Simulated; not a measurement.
# Mo2Lu2N2, a composed functional: a self-consistent calculation at fixed positions

Program: an electronic-structure code (development build), plane waves with its own PAW datasets. The cell is a known structure type with other elements put in, then strained and with its atoms displaced. It was generated, and needn't be a real material.

## Input

Lengths are in Å, energies in eV and positions fractional. Keys for the starting density, mixing and convergence are left out.

```yaml
crystal:
  lattice:
    - [3.17058, 0.011386, -0.004378]
    - [0.011386, 3.178625, -0.00651]
    - [-0.011084, -0.016482, 8.00344]
  atoms:
    - { symbol: Mo, position: [0.956083, 0.478496, 0.882393] }
    - { symbol: Mo, position: [0.485628, 0.936251, 0.077477] }
    - { symbol: Lu, position: [0.990875, 0.560098, 0.340025] }
    - { symbol: Lu, position: [0.470357, 0.917769, 0.64886] }
    - { symbol: "N", position: [0.999851, 0.437694, 0.634864] }
    - { symbol: "N", position: [0.491074, 0.959013, 0.379409] }
kpoints:
  mp_grid: { grid: [6, 6, 3], shift: [0.0, 0.0, 0.0] }
magnetization:
  spin_polarized: false
scf:
  occupations: { method: fermi_dirac }
  lower_state_search: "off"
hamiltonian:
  pseudopotentials: { kind: paw }
  xc: { exchange: r2scan, correlation: pbesol }
total_charge: -2
basis:
  ecutwfc: 500
```

## Result

- Free energy: -40197.7516 eV per cell, -6699.6253 eV per atom (its zero depends on the PAW datasets)
- Energy extrapolated to zero smearing: -40197.7164 eV per cell
- Valence electrons: 90
- k-points at the start of the run: 56
- Spin: not polarised

Electrons near each atom are the smooth valence density's integral over a sphere (radii in Å: Mo 1.40, Lu 1.40, N 1.02). The spheres may overlap, only waves up to 11 Å⁻¹ are summed, and the values aren't ionic charges.

| Atom | Electrons |
|---|---|
| Mo 1 | 13.31 |
| Mo 2 | 13.01 |
| Lu 3 | 23.80 |
| Lu 4 | 23.86 |
| N 5 | 5.31 |
| N 6 | 5.26 |

Long-wave Fourier components of the smooth valence density, as its integral over the cell times exp(-iG·r), in electrons:

| h k l | d, Å | Re | Im |
|---|---|---|---|
| 0 0 1 | 8.003 | -12.3 | 2.01 |
| 0 0 2 | 4.002 | -8.04 | 0.70 |
| 0 1 0 | 3.179 | -1.49 | 17.1 |
| 1 0 0 | 3.171 | -0.01 | -0.99 |
| 0 1 -1 | 2.958 | -2.21 | -18.7 |
| 1 0 -1 | 2.950 | -1.75 | 17.0 |
| 0 1 1 | 2.950 | 2.17 | 6.14 |
| 1 0 1 | 2.945 | 1.31 | -12.1 |
| 0 0 3 | 2.668 | 32.3 | 1.30 |
| 0 1 -2 | 2.494 | 2.24 | 27.6 |
| 1 0 -2 | 2.488 | -0.03 | -32.8 |
| 0 1 2 | 2.484 | 8.25 | -33.8 |
| 1 0 2 | 2.482 | -10.9 | 33.4 |
| 1 1 0 | 2.253 | -38.6 | -11.1 |

This state isn't known to be the ground state.
